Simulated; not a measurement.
# K4Sc2, HSE06: a self-consistent calculation at fixed positions

Program: an electronic-structure code (development build), plane waves with its own PAW datasets. The cell is a known structure type with other elements put in, then strained and with its atoms displaced. It was generated, and needn't be a real material.

## Input

Lengths are in Å, energies in eV and positions fractional. Keys for the starting density, mixing and convergence are left out.

```yaml
crystal:
  lattice:
    - [3.326303, 5.784228, 0.299533]
    - [3.523169, -5.898003, -0.318565]
    - [0.020071, -0.376704, -7.171799]
  atoms:
    - { symbol: K, position: [0.674153, 0.329701, 0.752935] }
    - { symbol: K, position: [0.32787, 0.694854, 0.260289] }
    - { symbol: Sc, position: [0.350548, 0.675865, 0.785481] }
    - { symbol: Sc, position: [0.661062, 0.32776, 0.238357] }
    - { symbol: K, position: [0.017898, 0.043876, 0.989516] }
    - { symbol: K, position: [0.00617, 0.017292, 0.479304] }
kpoints:
  mp_grid: { grid: [2, 2, 2], shift: [0, 0, 0] }
magnetization:
  spin_polarized: false
scf:
  occupations: { method: cold, width: 0.0758 }
hamiltonian:
  pseudopotentials: { kind: paw }
  xc: hse06
basis:
  ecutwfc: 420
```

## Result

The hybrid ran on the mesh above. Its free energy and density were then corrected to a 3×3×3 mesh, by adding the change that a PBE run showed between the two meshes.

- Free energy: -10420.7220 eV per cell, -1736.7870 eV per atom (its zero depends on the PAW datasets)
- Valence electrons: 58
- k-points at the start of the run: 8
- Spin: not polarised

Electrons near each atom are the smooth valence density's integral over a sphere (radii in Å: K 1.40, Sc 1.40). The spheres may overlap, only waves up to 11 Å⁻¹ are summed, and the values aren't ionic charges.

| Atom | Electrons |
|---|---|
| K 1 | 7.85 |
| K 2 | 7.85 |
| Sc 3 | 9.15 |
| Sc 4 | 9.16 |
| K 5 | 7.84 |
| K 6 | 7.83 |

Long-wave Fourier components of the smooth valence density, as its integral over the cell times exp(-iG·r), in electrons:

| h k l | d, Å | Re | Im |
|---|---|---|---|
| 0 0 1 | 7.142 | 2.50 | -0.69 |
| 0 1 0 | 5.987 | -0.01 | -2.26 |
| 1 0 0 | 5.816 | -2.45 | -0.69 |
| 1 -1 0 | 5.814 | -3.23 | 1.29 |
| 1 -1 -1 | 4.761 | 2.82 | 0.55 |
| 0 1 1 | 4.722 | -3.35 | -1.67 |
| 1 0 -1 | 4.625 | -2.77 | -0.21 |
| 0 1 -1 | 4.465 | 0.90 | 0.61 |
| 1 0 1 | 4.403 | 0.29 | -1.64 |
| 1 -1 1 | 4.294 | -4.39 | 1.96 |
| 0 0 2 | 3.571 | -12.9 | 5.10 |
| 1 1 0 | 3.423 | 35.0 | -4.44 |
| 1 -2 0 | 3.422 | 34.6 | 4.72 |
| 2 -1 0 | 3.326 | 35.3 | 0.30 |

This state isn't known to be the ground state.
